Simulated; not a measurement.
# LiSmS4Si, PBE: a self-consistent calculation at fixed positions

Program: an electronic-structure code (development build), plane waves with its own PAW datasets. The cell is a known structure type with other elements put in, then strained and with its atoms displaced. It was generated, and needn't be a real material.

## Input

Lengths are in Å, energies in eV and positions fractional. Keys for the starting density, mixing and convergence are left out.

```yaml
crystal:
  lattice:
    - [0.067895, 5.693009, 0.078889]
    - [5.796037, 0.067895, 0.024089]
    - [2.913323, 2.819397, -4.385044]
  atoms:
    - { symbol: Li, position: [0.522865, 0.482004, 0.017162] }
    - { symbol: Sm, position: [0.720364, 0.279425, 0.460158] }
    - { symbol: S, position: [0.267474, 0.431183, 0.71169] }
    - { symbol: S, position: [0.630012, 0.986574, 0.271928] }
    - { symbol: S, position: [0.989727, 0.889505, 0.730936] }
    - { symbol: S, position: [0.091591, 0.713555, 0.266141] }
    - { symbol: Si, position: [0.979157, 0.992671, 0.023553] }
kpoints:
  mp_grid: { grid: [4, 4, 4], shift: [0.0, 0.5, 0.5] }
magnetization:
  spin_polarized: false
scf:
  occupations: { method: fermi_dirac }
  lower_state_search: "off"
hamiltonian:
  pseudopotentials: { kind: paw }
  xc: pbe
basis:
  ecutwfc: 420
```

## Result

- Free energy: -12693.6608 eV per cell, -1813.3801 eV per atom (its zero depends on the PAW datasets)
- Energy extrapolated to zero smearing: -12693.2440 eV per cell
- Valence electrons: 47
- k-points at the start of the run: 32
- Spin: not polarised

Electrons near each atom are the smooth valence density's integral over a sphere (radii in Å: Li 1.40, Sm 1.40, S 1.32, Si 1.40). The spheres may overlap, only waves up to 11 Å⁻¹ are summed, and the values aren't ionic charges.

| Atom | Electrons |
|---|---|
| Li 1 | 2.40 |
| Sm 2 | 13.70 |
| S 3 | 5.34 |
| S 4 | 5.75 |
| S 5 | 5.44 |
| S 6 | 5.64 |
| Si 7 | 4.99 |

Long-wave Fourier components of the smooth valence density, as its integral over the cell times exp(-iG·r), in electrons:

| h k l | d, Å | Re | Im |
|---|---|---|---|
| 0 1 0 | 4.869 | 0.75 | -6.30 |
| 1 0 0 | 4.850 | 2.60 | 9.19 |
| 0 1 1 | 4.834 | 3.06 | 7.47 |
| 1 0 1 | 4.731 | 9.62 | -6.33 |
| 0 0 1 | 4.435 | -9.33 | -3.51 |
| 1 1 1 | 4.109 | -6.44 | -1.71 |
| 1 -1 0 | 4.013 | -6.23 | -2.94 |
| 1 1 0 | 3.053 | 11.7 | 9.33 |
| 1 -1 -1 | 2.997 | 11.6 | -6.61 |
| 1 1 2 | 2.977 | 10.8 | -5.04 |
| 1 -1 1 | 2.955 | 8.95 | 10.9 |
| 0 2 1 | 2.897 | 5.30 | 0.26 |
| 2 0 1 | 2.845 | 3.86 | 3.94 |
| 1 0 -1 | 2.654 | -4.06 | -8.52 |

This state isn't known to be the ground state.
